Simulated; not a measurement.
# B4Fe2Zr4, PBE: a self-consistent calculation at fixed positions

Program: an electronic-structure code (development build), plane waves with its own PAW datasets. The cell is a known structure type with other elements put in, then strained and with its atoms displaced. It was generated, and needn't be a real material.

## Input

Lengths are in Å, energies in eV and positions fractional. Keys for the starting density, mixing and convergence are left out.

```yaml
crystal:
  lattice:
    - [0.001403, 3.514859, -0.002413]
    - [4.473327, -1.755644, 0.002775]
    - [-0.384782, 1.762376, -7.420519]
  atoms:
    - { symbol: B, position: [0.343754, 0.249622, 0.556304] }
    - { symbol: B, position: [0.658536, 0.758484, 0.440225] }
    - { symbol: Fe, position: [0.299636, 0.918886, 0.364746] }
    - { symbol: Fe, position: [0.720869, 0.076474, 0.621123] }
    - { symbol: Zr, position: [0.004214, 0.680831, 0.679185] }
    - { symbol: Zr, position: [0.011231, 0.334655, 0.32596] }
    - { symbol: Zr, position: [0.182346, 0.266583, 0.886391] }
    - { symbol: Zr, position: [0.821252, 0.740255, 0.108816] }
    - { symbol: B, position: [0.528353, 0.8655, 0.880798] }
    - { symbol: B, position: [0.486291, 0.116785, 0.12895] }
kpoints:
  mp_grid: { grid: [6, 4, 3], shift: [0.0, 0.0, 0.5] }
magnetization:
  spin_polarized: false
scf:
  occupations: { method: fermi_dirac }
  lower_state_search: "off"
hamiltonian:
  pseudopotentials: { kind: paw }
  xc: pbe
basis:
  ecutwfc: 420
```

## Result

- Free energy: -26323.7642 eV per cell, -2632.3764 eV per atom (its zero depends on the PAW datasets)
- Energy extrapolated to zero smearing: -26323.6499 eV per cell
- Valence electrons: 92
- k-points at the start of the run: 38
- Spin: not polarised

Electrons near each atom are the smooth valence density's integral over a sphere (radii in Å: B 1.15, Fe 1.40, Zr 1.40). The spheres may overlap, only waves up to 11 Å⁻¹ are summed, and the values aren't ionic charges.

| Atom | Electrons |
|---|---|
| B 1 | 3.21 |
| B 2 | 3.30 |
| Fe 3 | 17.07 |
| Fe 4 | 17.03 |
| Zr 5 | 10.53 |
| Zr 6 | 10.53 |
| Zr 7 | 10.35 |
| Zr 8 | 10.42 |
| B 9 | 2.98 |
| B 10 | 3.03 |

Long-wave Fourier components of the smooth valence density, as its integral over the cell times exp(-iG·r), in electrons:

| h k l | d, Å | Re | Im |
|---|---|---|---|
| 0 0 1 | 7.419 | -15.3 | -0.70 |
| 0 1 0 | 4.468 | 17.9 | 0.95 |
| 0 1 -1 | 3.919 | -17.8 | 1.05 |
| 0 1 1 | 3.742 | -5.68 | 0.10 |
| 0 0 2 | 3.710 | -4.73 | 0.34 |
| 1 0 0 | 3.207 | 7.64 | -0.13 |
| 1 -1 1 | 3.207 | 11.0 | 0.32 |
| 1 0 1 | 3.183 | -6.92 | 0.90 |
| 1 -1 0 | 3.180 | -9.95 | 1.65 |
| 0 1 -2 | 2.930 | -2.63 | 0.10 |
| 0 1 2 | 2.784 | 6.55 | -1.94 |
| 1 -1 2 | 2.754 | 6.84 | 0.54 |
| 1 0 -1 | 2.752 | 10.6 | -1.82 |
| 1 0 2 | 2.707 | 22.5 | 1.21 |

This state isn't known to be the ground state.
